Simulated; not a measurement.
# Ti4O8Mn4, PBE +U: a self-consistent calculation at fixed positions

Program: an electronic-structure code (development build), plane waves with its own PAW datasets. The cell is a known structure type with other elements put in, at an estimated volume. It was generated, and needn't be a real material.

## Input

Lengths are in Å, energies in eV and positions fractional. Keys for the starting density, mixing and convergence are left out.

```yaml
crystal:
  lattice:
    - [1.46916382, 2.54466615, 0.0]
    - [-2.93832764, 5.0893323, 0.0]
    - [0.0, 0.0, 11.98439665]
  atoms:
    - { symbol: Ti, position: [0.0, 0.0, 0.0] }
    - { symbol: Ti, position: [0.0, 0.5, 0.0] }
    - { symbol: Ti, position: [0.0, 0.0, 0.5] }
    - { symbol: Ti, position: [0.0, 0.5, 0.5] }
    - { symbol: O, position: [0.3333, 0.1667, 0.0833] }
    - { symbol: O, position: [0.3333, 0.6667, 0.0833] }
    - { symbol: O, position: [0.6666, 0.33335, 0.5833] }
    - { symbol: O, position: [0.6666, 0.83335, 0.5833] }
    - { symbol: O, position: [0.3333, 0.1667, 0.4167] }
    - { symbol: O, position: [0.3333, 0.6667, 0.4167] }
    - { symbol: O, position: [0.6667, 0.33335, 0.9167] }
    - { symbol: O, position: [0.6667, 0.83335, 0.9167] }
    - { symbol: Mn, position: [0.3333, 0.1667, 0.25] }
    - { symbol: Mn, position: [0.3333, 0.6667, 0.25] }
    - { symbol: Mn, position: [0.6666, 0.33335, 0.75] }
    - { symbol: Mn, position: [0.6666, 0.83335, 0.75] }
kpoints:
  mp_grid: { grid: [7, 4, 2], shift: [0.0, 0.5, 0.5] }
magnetization:
  spin_polarized: true
scf:
  occupations: { method: fermi_dirac }
hamiltonian:
  pseudopotentials: { kind: paw }
  xc: pbe
  hubbard:
    projectors: all-electron-ortho-atomic
    sites:
      - { species: Mn, l: d, u_eff: 6.21 }
      - { species: Ti, l: d, u_eff: 6.48 }
      - { species: O, l: p, u_eff: 0.0 }
    v: [{ species: [Mn, O], l: [d, p], v: 0.73, r_cut: 2.397 }]
basis:
  ecutwfc: 420
```

## Result

- Free energy: -30118.6672 eV per cell, -1882.4167 eV per atom (its zero depends on the PAW datasets)
- Energy extrapolated to zero smearing: -30118.6261 eV per cell
- Valence electrons: 156
- k-points at the start of the run: 28 (the crystal's symmetry wasn't imposed)
- Spin: collinear
- Total spin moment of the cell: about 0.0 μB

Electrons near each atom are the smooth valence density's integral over a sphere (radii in Å: Ti 1.40, O 0.95, Mn 1.40). The spheres may overlap, only waves up to 11 Å⁻¹ are summed, and the values aren't ionic charges. The spin moments are the program's own, from other spheres that don't overlap.

| Atom | Electrons | Spin moment, μB |
|---|---|---|
| Ti 1 | 12.09 | 0.69 |
| Ti 2 | 12.09 | -0.69 |
| Ti 3 | 12.09 | 0.69 |
| Ti 4 | 12.09 | -0.69 |
| O 5 | 5.91 | 0.00 |
| O 6 | 5.91 | 0.00 |
| O 7 | 5.90 | 0.00 |
| O 8 | 5.90 | 0.00 |
| O 9 | 5.90 | 0.00 |
| O 10 | 5.90 | 0.00 |
| O 11 | 5.91 | 0.00 |
| O 12 | 5.91 | 0.00 |
| Mn 13 | 14.29 | 3.83 |
| Mn 14 | 14.29 | -3.83 |
| Mn 15 | 14.29 | -3.83 |
| Mn 16 | 14.29 | 3.83 |

Long-wave Fourier components of the smooth valence density, as its integral over the cell times exp(-iG·r), in electrons:

| h k l | d, Å | Re | Im |
|---|---|---|---|
| 0 0 2 | 5.992 | 9.86 | 0.00 |
| 0 0 4 | 2.996 | 51.9 | 0.00 |
| 0 2 0 | 2.545 | -9.04 | 0.01 |
| 1 0 0 | 2.545 | -9.04 | -0.01 |
| 1 2 0 | 2.545 | -9.03 | 0.00 |
| 0 2 1 | 2.489 | -45.2 | 0.01 |
| 0 2 -1 | 2.489 | 45.2 | -0.01 |
| 1 0 1 | 2.489 | -45.1 | -0.01 |
| 1 0 -1 | 2.489 | 45.1 | 0.01 |
| 1 2 1 | 2.489 | 45.1 | 0.00 |
| 1 2 -1 | 2.489 | -45.1 | 0.00 |
| 0 2 2 | 2.342 | 33.4 | 0.00 |
| 0 2 -2 | 2.342 | 33.4 | 0.00 |
| 1 0 2 | 2.342 | 33.2 | 0.01 |

This state isn't known to be the ground state.
